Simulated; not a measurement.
# O6HfZr2H6, a composed functional: a self-consistent calculation at fixed positions

Program: an electronic-structure code (development build), plane waves with its own PAW datasets. The cell is a known structure type with other elements put in, at an estimated volume. It was generated, and needn't be a real material.

## Input

Lengths are in Å, energies in eV and positions fractional. Keys for the starting density, mixing and convergence are left out.

```yaml
crystal:
  lattice:
    - [2.968428, 1.713823, 4.684388]
    - [-2.968428, 1.713823, 4.684388]
    - [0.0, -3.427647, 4.684388]
  atoms:
    - { symbol: O, position: [0.587, 0.866, 0.29] }
    - { symbol: O, position: [0.29, 0.587, 0.866] }
    - { symbol: O, position: [0.866, 0.29, 0.587] }
    - { symbol: O, position: [0.413, 0.134, 0.71] }
    - { symbol: O, position: [0.71, 0.413, 0.134] }
    - { symbol: O, position: [0.134, 0.71, 0.413] }
    - { symbol: Hf, position: [0.5, 0.5, 0.5] }
    - { symbol: Zr, position: [0.8323, 0.8324, 0.8323] }
    - { symbol: Zr, position: [0.1677, 0.1676, 0.1677] }
    - { symbol: H, position: [0.64, 0.94, 0.37] }
    - { symbol: H, position: [0.37, 0.64, 0.94] }
    - { symbol: H, position: [0.94, 0.37, 0.64] }
    - { symbol: H, position: [0.36, 0.06, 0.63] }
    - { symbol: H, position: [0.63, 0.36, 0.06] }
    - { symbol: H, position: [0.06, 0.63, 0.36] }
kpoints:
  mp_grid: { grid: [4, 4, 4], shift: [0.0, 0.0, 0.0] }
magnetization:
  spin_polarized: false
scf:
  occupations: { method: fermi_dirac }
  lower_state_search: "off"
hamiltonian:
  pseudopotentials: { kind: paw }
  xc: { exchange: { pbe: 0.63, slater: 0.37 }, correlation: pbe }
basis:
  ecutwfc: 420
```

## Result

- Free energy: -27313.2613 eV per cell, -1820.8841 eV per atom (its zero depends on the PAW datasets)
- Energy extrapolated to zero smearing: -27313.1748 eV per cell
- Valence electrons: 92
- k-points at the start of the run: 36
- Spin: not polarised

Electrons near each atom are the smooth valence density's integral over a sphere (radii in Å: O 0.95, Hf 1.40, Zr 1.40, H 0.66). The spheres may overlap, only waves up to 11 Å⁻¹ are summed, and the values aren't ionic charges.

| Atom | Electrons |
|---|---|
| O 1 | 5.88 |
| O 2 | 5.88 |
| O 3 | 5.88 |
| O 4 | 5.88 |
| O 5 | 5.88 |
| O 6 | 5.88 |
| Hf 7 | 24.68 |
| Zr 8 | 10.04 |
| Zr 9 | 10.04 |
| H 10 | 1.03 |
| H 11 | 1.03 |
| H 12 | 1.03 |
| H 13 | 1.03 |
| H 14 | 1.03 |
| H 15 | 1.03 |

Long-wave Fourier components of the smooth valence density, as its integral over the cell times exp(-iG·r), in electrons:

| h k l | d, Å | Re | Im |
|---|---|---|---|
| 0 0 1 | 4.829 | -18.2 | 0.00 |
| 1 0 0 | 4.829 | -18.2 | 0.00 |
| 0 1 0 | 4.829 | -18.2 | 0.00 |
| 1 1 1 | 4.684 | -36.0 | 0.00 |
| 1 1 0 | 4.149 | 15.2 | 0.00 |
| 1 0 1 | 4.149 | 15.2 | 0.00 |
| 0 1 1 | 4.149 | 15.2 | 0.00 |
| 1 0 -1 | 2.968 | 15.8 | 0.00 |
| 0 1 -1 | 2.968 | 15.8 | 0.00 |
| 1 -1 0 | 2.968 | 15.8 | 0.00 |
| 1 1 2 | 2.901 | 8.66 | 0.00 |
| 2 1 1 | 2.901 | 8.66 | 0.00 |
| 1 2 1 | 2.901 | 8.65 | 0.00 |
| 1 1 -1 | 2.529 | -5.28 | 0.00 |

This state isn't known to be the ground state.
